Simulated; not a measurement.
# Rh2Si2Tm, r2SCAN: a self-consistent calculation at fixed positions

Program: an electronic-structure code (development build), plane waves with its own PAW datasets. The cell is a known structure type with other elements put in, at an estimated volume. It was generated, and needn't be a real material.

## Input

Lengths are in Å, energies in eV and positions fractional. Keys for the starting density, mixing and convergence are left out.

```yaml
crystal:
  lattice:
    - [0.0, 3.96129508, 0.0]
    - [3.96129508, 0.0, 0.0]
    - [1.98064754, 1.98064754, -4.89104711]
  atoms:
    - { symbol: Rh, position: [0.75, 0.25, 0.5] }
    - { symbol: Rh, position: [0.25, 0.75, 0.5] }
    - { symbol: Si, position: [0.375, 0.375, 0.25] }
    - { symbol: Si, position: [0.625, 0.625, 0.75] }
    - { symbol: Tm, position: [0.0, 0.0, 0.0] }
kpoints:
  mp_grid: { grid: [5, 5, 4], shift: [0.0, 0.0, 0.5] }
magnetization:
  spin_polarized: false
scf:
  occupations: { method: fermi_dirac }
hamiltonian:
  pseudopotentials: { kind: paw }
  xc: r2scan
basis:
  ecutwfc: 500
```

## Result

- Free energy: -27036.2028 eV per cell, -5407.2406 eV per atom (its zero depends on the PAW datasets)
- Energy extrapolated to zero smearing: -27036.0448 eV per cell
- Valence electrons: 65
- k-points at the start of the run: 50 (the crystal's symmetry wasn't imposed)
- Spin: not polarised

Electrons near each atom are the smooth valence density's integral over a sphere (radii in Å: Rh 1.40, Si 1.40, Tm 1.40). The spheres may overlap, only waves up to 11 Å⁻¹ are summed, and the values aren't ionic charges.

| Atom | Electrons |
|---|---|
| Rh 1 | 16.82 |
| Rh 2 | 16.82 |
| Si 3 | 4.15 |
| Si 4 | 4.15 |
| Tm 5 | 20.88 |

Long-wave Fourier components of the smooth valence density, as its integral over the cell times exp(-iG·r), in electrons:

| h k l | d, Å | Re | Im |
|---|---|---|---|
| 0 0 1 | 4.891 | -8.87 | 0.00 |
| 0 1 0 | 3.672 | 15.1 | 0.00 |
| 0 1 1 | 3.672 | 15.1 | 0.00 |
| 1 0 0 | 3.672 | 15.1 | 0.00 |
| 1 0 1 | 3.672 | 15.1 | 0.00 |
| 1 1 1 | 2.801 | -3.35 | 0.00 |
| 1 -1 0 | 2.801 | -3.35 | 0.00 |
| 0 1 2 | 2.518 | 14.9 | 0.00 |
| 0 1 -1 | 2.518 | 14.9 | 0.00 |
| 1 0 2 | 2.518 | 14.9 | 0.00 |
| 1 0 -1 | 2.518 | 14.9 | 0.00 |
| 0 0 2 | 2.446 | 30.1 | 0.00 |
| 1 1 0 | 2.431 | 31.1 | 0.00 |
| 1 1 2 | 2.431 | 31.1 | 0.00 |

This state isn't known to be the ground state.
